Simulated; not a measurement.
# Br6Nb2, r2SCAN: a self-consistent calculation at fixed positions

Program: an electronic-structure code (development build), plane waves with its own PAW datasets. The cell is a known structure type with other elements put in, at an estimated volume. It was generated, and needn't be a real material.

## Input

Lengths are in Å, energies in eV and positions fractional. Keys for the starting density, mixing and convergence are left out.

```yaml
crystal:
  lattice:
    - [6.49633417, 0.0, 0.0]
    - [-3.24816758, 5.62599339, 0.0]
    - [0.0, 0.0, 5.92198306]
  atoms:
    - { symbol: Br, position: [0.31705, 0.0, 0.25] }
    - { symbol: Br, position: [0.31705, 0.31705, 0.75] }
    - { symbol: Br, position: [0.0, 0.31705, 0.25] }
    - { symbol: Br, position: [0.68295, 0.0, 0.75] }
    - { symbol: Br, position: [0.68295, 0.68295, 0.25] }
    - { symbol: Br, position: [0.0, 0.68295, 0.75] }
    - { symbol: Nb, position: [0.0, 0.0, 0.0] }
    - { symbol: Nb, position: [0.0, 0.0, 0.5] }
kpoints:
  mp_grid: { grid: [3, 3, 3], shift: [0.0, 0.0, 0.5] }
magnetization:
  spin_polarized: false
scf:
  occupations: { method: gaussian, width: 0.2277 }
  lower_state_search: "off"
hamiltonian:
  pseudopotentials: { kind: paw }
  xc: r2scan
basis:
  ecutwfc: 500
```

## Result

- Free energy: -25891.4942 eV per cell, -3236.4368 eV per atom (its zero depends on the PAW datasets)
- Energy extrapolated to zero smearing: -25891.3386 eV per cell
- Valence electrons: 68
- k-points at the start of the run: 6
- Spin: not polarised

Electrons near each atom are the smooth valence density's integral over a sphere (radii in Å: Br 1.40, Nb 1.40). The spheres may overlap, only waves up to 11 Å⁻¹ are summed, and the values aren't ionic charges.

| Atom | Electrons |
|---|---|
| Br 1 | 6.24 |
| Br 2 | 6.24 |
| Br 3 | 6.24 |
| Br 4 | 6.24 |
| Br 5 | 6.24 |
| Br 6 | 6.24 |
| Nb 7 | 11.49 |
| Nb 8 | 11.49 |

Long-wave Fourier components of the smooth valence density, as the integral over the cell of the density times exp(-iG·r), in electrons:

| h k l | d, Å | Re | Im |
|---|---|---|---|
| 1 0 0 | 5.626 | 22.8 | 0.00 |
| 1 -1 0 | 5.626 | 22.8 | 0.00 |
| 0 1 0 | 5.626 | 22.8 | 0.00 |
| 2 -1 0 | 3.248 | 5.14 | 0.00 |
| 1 1 0 | 3.248 | 5.14 | 0.00 |
| 1 -2 0 | 3.248 | 5.14 | 0.00 |
| 0 0 2 | 2.961 | -3.75 | 0.00 |
| 2 -1 1 | 2.848 | 13.3 | 0.00 |
| 2 -1 -1 | 2.848 | -13.3 | 0.00 |
| 1 1 1 | 2.848 | -13.3 | 0.00 |
| 1 1 -1 | 2.848 | 13.3 | 0.00 |
| 1 -2 1 | 2.848 | -13.3 | 0.00 |
| 1 -2 -1 | 2.848 | 13.3 | 0.00 |
| 2 0 0 | 2.813 | 10.8 | 0.00 |

This state isn't known to be the ground state.
